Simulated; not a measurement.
# Te2VAg, HSE06: a self-consistent calculation at fixed positions

Program: an electronic-structure code (development build), plane waves with its own PAW datasets. The cell is a known structure type with other elements put in, at an estimated volume. It was generated, and needn't be a real material.

## Input

Lengths are in Å, energies in eV and positions fractional. Keys for the starting density, mixing and convergence are left out.

```yaml
crystal:
  lattice:
    - [3.127333, 0.0, 0.0]
    - [0.0, 4.059519, 0.0]
    - [0.0, 0.0, 6.891159]
  atoms:
    - { symbol: Te, position: [0.5, 0.5, 0.779] }
    - { symbol: V, position: [0.5, 0.0, 0.539], spin: 2.0 }
    - { symbol: Ag, position: [0.0, 0.5, 0.462] }
    - { symbol: Te, position: [0.0, 0.0, 0.22] }
kpoints:
  mp_grid: { grid: [4, 3, 2], shift: [0, 0, 0] }
magnetization:
  spin_polarized: true
scf:
  occupations: { method: fermi_dirac }
hamiltonian:
  pseudopotentials: { kind: paw }
  xc: hse06
basis:
  ecutwfc: 420
```

## Result

The hybrid ran on the mesh above. Its free energy and density were then corrected to a 6×5×3 mesh, by adding the change that a PBE run showed between the two meshes.

- Free energy: -24472.7807 eV per cell, -6118.1952 eV per atom (its zero depends on the PAW datasets)
- Valence electrons: 64
- k-points at the start of the run: 12
- Spin: collinear
- Total spin moment of the cell: about 3.1 μB

Electrons near each atom are the smooth valence density's integral over a sphere (radii in Å: Te 1.40, V 1.40, Ag 1.40). The spheres may overlap, only waves up to 11 Å⁻¹ are summed, and the values aren't ionic charges. The spin moments are the program's own, from other spheres that don't overlap.

| Atom | Electrons | Spin moment, μB |
|---|---|---|
| Te 1 | 14.30 | 0.01 |
| V 2 | 12.44 | 2.41 |
| Ag 3 | 18.61 | 0.08 |
| Te 4 | 14.27 | -0.05 |

Long-wave Fourier components of the smooth valence density, as its integral over the cell times exp(-iG·r), in electrons:

| h k l | d, Å | Re | Im |
|---|---|---|---|
| 0 0 1 | 6.891 | -23.1 | -1.21 |
| 0 1 0 | 4.059 | -4.98 | 0.00 |
| 0 1 1 | 3.498 | 4.62 | -15.3 |
| 0 1 -1 | 3.498 | 4.62 | 15.3 |
| 0 0 2 | 3.446 | 0.79 | 1.94 |
| 1 0 0 | 3.127 | 4.35 | 0.00 |
| 1 0 1 | 2.848 | -3.90 | -22.5 |
| 1 0 -1 | 2.848 | -3.90 | 22.5 |
| 0 1 2 | 2.627 | -3.38 | -14.7 |
| 0 1 -2 | 2.627 | -3.38 | 14.7 |
| 1 1 0 | 2.477 | -2.33 | 0.00 |
| 1 -1 0 | 2.477 | -2.33 | 0.00 |
| 1 1 1 | 2.331 | 19.1 | 0.74 |
| 1 1 -1 | 2.331 | 19.1 | -0.74 |

This state isn't known to be the ground state.
